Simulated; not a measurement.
# Cr4B4Er2, PBE: a self-consistent calculation at fixed positions

Program: an electronic-structure code (development build), plane waves with its own PAW datasets. The cell is a known structure type with other elements put in, at an estimated volume. It was generated, and needn't be a real material.

## Input

Lengths are in Å, energies in eV and positions fractional. Keys for the starting density, mixing and convergence are left out.

```yaml
crystal:
  lattice:
    - [4.22641843, 2.61242989, 0.0]
    - [4.22641843, -2.61242989, 0.0]
    - [-0.05336422, -2.61242989, -5.55192928]
  atoms:
    - { symbol: Cr, position: [0.522, 0.5345, 0.8001] }
    - { symbol: Cr, position: [0.1654, 0.2781, 0.6999] }
    - { symbol: Cr, position: [0.478, 0.4655, 0.1999] }
    - { symbol: Cr, position: [0.8346, 0.7219, 0.3001] }
    - { symbol: B, position: [0.475, 0.845, 0.978] }
    - { symbol: B, position: [0.677, 0.503, 0.522] }
    - { symbol: B, position: [0.525, 0.155, 0.022] }
    - { symbol: B, position: [0.323, 0.497, 0.478] }
    - { symbol: Er, position: [0.8697, 0.8803, 0.75] }
    - { symbol: Er, position: [0.1303, 0.1197, 0.25] }
kpoints:
  mp_grid: { grid: [5, 4, 3], shift: [0.5, 0.0, 0.0] }
magnetization:
  spin_polarized: true
scf:
  occupations: { method: cold, width: 0.0635 }
hamiltonian:
  pseudopotentials: { kind: paw }
  xc: pbe
basis:
  ecutwfc: 420
```

## Result

- Free energy: -38308.6706 eV per cell, -3830.8671 eV per atom (its zero depends on the PAW datasets)
- Energy extrapolated to zero smearing: -38308.6705 eV per cell
- Valence electrons: 112
- k-points at the start of the run: 31 (the crystal's symmetry wasn't imposed)
- Spin: collinear
- Total spin moment of the cell: about 0.0 μB

Electrons near each atom are the smooth valence density's integral over a sphere (radii in Å: Cr 1.40, B 1.15, Er 1.40). The spheres may overlap, only waves up to 11 Å⁻¹ are summed, and the values aren't ionic charges. The spin moments are the program's own, from other spheres that don't overlap.

| Atom | Electrons | Spin moment, μB |
|---|---|---|
| Cr 1 | 14.11 | -1.12 |
| Cr 2 | 14.11 | 1.05 |
| Cr 3 | 14.11 | 1.12 |
| Cr 4 | 14.11 | -1.05 |
| B 5 | 3.36 | -0.01 |
| B 6 | 3.36 | 0.00 |
| B 7 | 3.36 | 0.01 |
| B 8 | 3.36 | 0.00 |
| Er 9 | 20.09 | -2.69 |
| Er 10 | 20.09 | 2.69 |

Long-wave Fourier components of the smooth valence density, as its integral over the cell times exp(-iG·r), in electrons:

| h k l | d, Å | Re | Im |
|---|---|---|---|
| 0 1 0 | 4.133 | -2.48 | 0.00 |
| 1 0 -1 | 4.133 | -2.47 | 0.00 |
| 0 1 1 | 4.119 | -6.75 | 0.00 |
| 1 0 0 | 4.119 | 6.75 | 0.00 |
| 1 1 -1 | 3.378 | 25.9 | 0.00 |
| 1 1 1 | 3.347 | -7.89 | 0.00 |
| 1 0 -2 | 2.851 | -5.72 | 0.00 |
| 0 1 -1 | 2.851 | 5.72 | 0.00 |
| 0 1 2 | 2.837 | -18.0 | 0.00 |
| 1 0 1 | 2.837 | -18.0 | 0.00 |
| 0 0 2 | 2.776 | -51.3 | 0.00 |
| 1 -1 -1 | 2.612 | 12.2 | 0.00 |
| 1 2 0 | 2.425 | -32.7 | 0.00 |
| 2 1 -1 | 2.425 | 32.7 | 0.00 |

This state isn't known to be the ground state. An open f shell has many self-consistent states, and a run often ends in a higher one.
